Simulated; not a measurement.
# F3LaV, a composed functional: a self-consistent calculation at fixed positions

Program: an electronic-structure code (development build), plane waves with its own PAW datasets. The cell is a known structure type with other elements put in, then strained and with its atoms displaced. It was generated, and needn't be a real material.

## Input

Lengths are in Å, energies in eV and positions fractional. Keys for the starting density, mixing and convergence are left out.

```yaml
crystal:
  lattice:
    - [3.980347, -0.015743, -0.003101]
    - [-0.015743, 4.14663, -0.020087]
    - [-0.003101, -0.020087, 4.233003]
  atoms:
    - { symbol: F, position: [0.502032, 0.501618, 0.000258] }
    - { symbol: F, position: [0.036371, 0.505019, 0.514577] }
    - { symbol: F, position: [0.490462, 0.012315, 0.510188] }
    - { symbol: La, position: [0.993941, 0.998432, 0.967564] }
    - { symbol: V, position: [0.50399, 0.489451, 0.509348] }
kpoints:
  mp_grid: { grid: [5, 4, 4], shift: [0.5, 0.5, 0.5] }
magnetization:
  spin_polarized: false
scf:
  occupations: { method: fermi_dirac }
  lower_state_search: "off"
hamiltonian:
  pseudopotentials: { kind: paw }
  xc: { exchange: { rpw86: 0.78, b88: 0.22 }, correlation: pbe }
basis:
  ecutwfc: 420
```

## Result

- Free energy: -11674.2735 eV per cell, -2334.8547 eV per atom (its zero depends on the PAW datasets)
- Energy extrapolated to zero smearing: -11674.1477 eV per cell
- Valence electrons: 45
- k-points at the start of the run: 40
- Spin: not polarised

Electrons near each atom are the smooth valence density's integral over a sphere (radii in Å: F 0.96, La 1.40, V 1.40). The spheres may overlap, only waves up to 11 Å⁻¹ are summed, and the values aren't ionic charges.

| Atom | Electrons |
|---|---|
| F 1 | 6.72 |
| F 2 | 6.77 |
| F 3 | 6.74 |
| La 4 | 8.27 |
| V 5 | 12.75 |

Long-wave Fourier components of the smooth valence density, as its integral over the cell times exp(-iG·r), in electrons:

| h k l | d, Å | Re | Im |
|---|---|---|---|
| 0 0 1 | 4.233 | -10.1 | 2.85 |
| 0 1 0 | 4.146 | -10.0 | -0.82 |
| 1 0 0 | 3.980 | -10.2 | -1.14 |
| 0 1 -1 | 2.976 | 6.84 | 0.72 |
| 0 1 1 | 2.948 | 6.80 | 1.07 |
| 1 0 -1 | 2.902 | 6.67 | 1.10 |
| 1 0 1 | 2.897 | 6.81 | 1.96 |
| 1 -1 0 | 2.883 | 6.77 | -0.35 |
| 1 1 0 | 2.860 | 6.71 | 1.85 |
| 1 -1 1 | 2.389 | 9.38 | 0.64 |
| 1 1 -1 | 2.378 | 9.46 | -1.79 |
| 1 -1 -1 | 2.377 | 9.37 | 0.22 |
| 1 1 1 | 2.361 | 9.09 | -1.37 |
| 0 0 2 | 2.116 | 20.3 | -1.34 |

This state isn't known to be the ground state.
